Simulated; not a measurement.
# Rb2F6Sb, r2SCAN: a self-consistent calculation at fixed positions

Program: an electronic-structure code (development build), plane waves with its own PAW datasets. The cell is a known structure type with other elements put in, at an estimated volume, with no exact symmetry. It was generated, and needn't be a real material.

## Input

Lengths are in Å, energies in eV and positions fractional. Keys for the starting density, mixing and convergence are left out.

```yaml
crystal:
  lattice:
    - [6.07573917, 0.08849667, -0.09308847]
    - [-2.96122976, 5.24592398, 0.07919422]
    - [-0.07661444, 0.03102848, 4.92896429]
  atoms:
    - { symbol: Rb, position: [0.321503, 0.661351, 0.693147] }
    - { symbol: Rb, position: [0.670759, 0.34544, 0.310355] }
    - { symbol: F, position: [0.136857, 0.850066, 0.212229] }
    - { symbol: F, position: [0.140503, 0.301347, 0.206807] }
    - { symbol: F, position: [0.73338, 0.859419, 0.221434] }
    - { symbol: F, position: [0.847337, 0.144434, 0.79989] }
    - { symbol: F, position: [0.29187, 0.132426, 0.767704] }
    - { symbol: F, position: [0.863614, 0.702892, 0.794124] }
    - { symbol: Sb, position: [0.986403, 0.010413, 0.008521] }
kpoints:
  mp_grid: { grid: [4, 4, 4], shift: [0.0, 0.0, 0.0] }
magnetization:
  spin_polarized: false
scf:
  occupations: { method: gaussian, width: 0.0845 }
  lower_state_search: "off"
hamiltonian:
  pseudopotentials: { kind: paw }
  xc: r2scan
basis:
  ecutwfc: 500
```

## Result

- Free energy: -17917.5808 eV per cell, -1990.8423 eV per atom (its zero depends on the PAW datasets)
- Energy extrapolated to zero smearing: -17917.5759 eV per cell
- Valence electrons: 75
- k-points at the start of the run: 36
- Spin: not polarised

Electrons near each atom are the smooth valence density's integral over a sphere (radii in Å: Rb 1.40, F 0.96, Sb 1.40). The spheres may overlap, only waves up to 11 Å⁻¹ are summed, and the values aren't ionic charges.

| Atom | Electrons |
|---|---|
| Rb 1 | 7.45 |
| Rb 2 | 7.45 |
| F 3 | 6.82 |
| F 4 | 6.83 |
| F 5 | 6.90 |
| F 6 | 6.91 |
| F 7 | 6.74 |
| F 8 | 6.78 |
| Sb 9 | 15.25 |

Long-wave Fourier components of the smooth valence density, as its integral over the cell times exp(-iG·r), in electrons:

| h k l | d, Å | Re | Im |
|---|---|---|---|
| 1 0 0 | 5.334 | 20.0 | 1.23 |
| 0 1 0 | 5.288 | 17.1 | -0.21 |
| 1 -1 0 | 5.200 | 16.9 | 0.33 |
| 0 0 1 | 4.927 | 15.8 | -0.54 |
| 1 0 -1 | 3.657 | 13.1 | 3.36 |
| 1 -1 -1 | 3.637 | 13.9 | 4.31 |
| 0 1 1 | 3.629 | 13.1 | -0.41 |
| 1 0 1 | 3.582 | 17.4 | -0.08 |
| 0 1 -1 | 3.581 | 14.6 | -0.68 |
| 1 -1 1 | 3.519 | 13.1 | 0.10 |
| 1 1 0 | 3.088 | 8.65 | 1.72 |
| 2 -1 0 | 3.036 | 8.17 | 3.43 |
| 1 -2 0 | 3.011 | 6.88 | 0.69 |
| 2 0 0 | 2.667 | -10.0 | 2.46 |

This state isn't known to be the ground state.
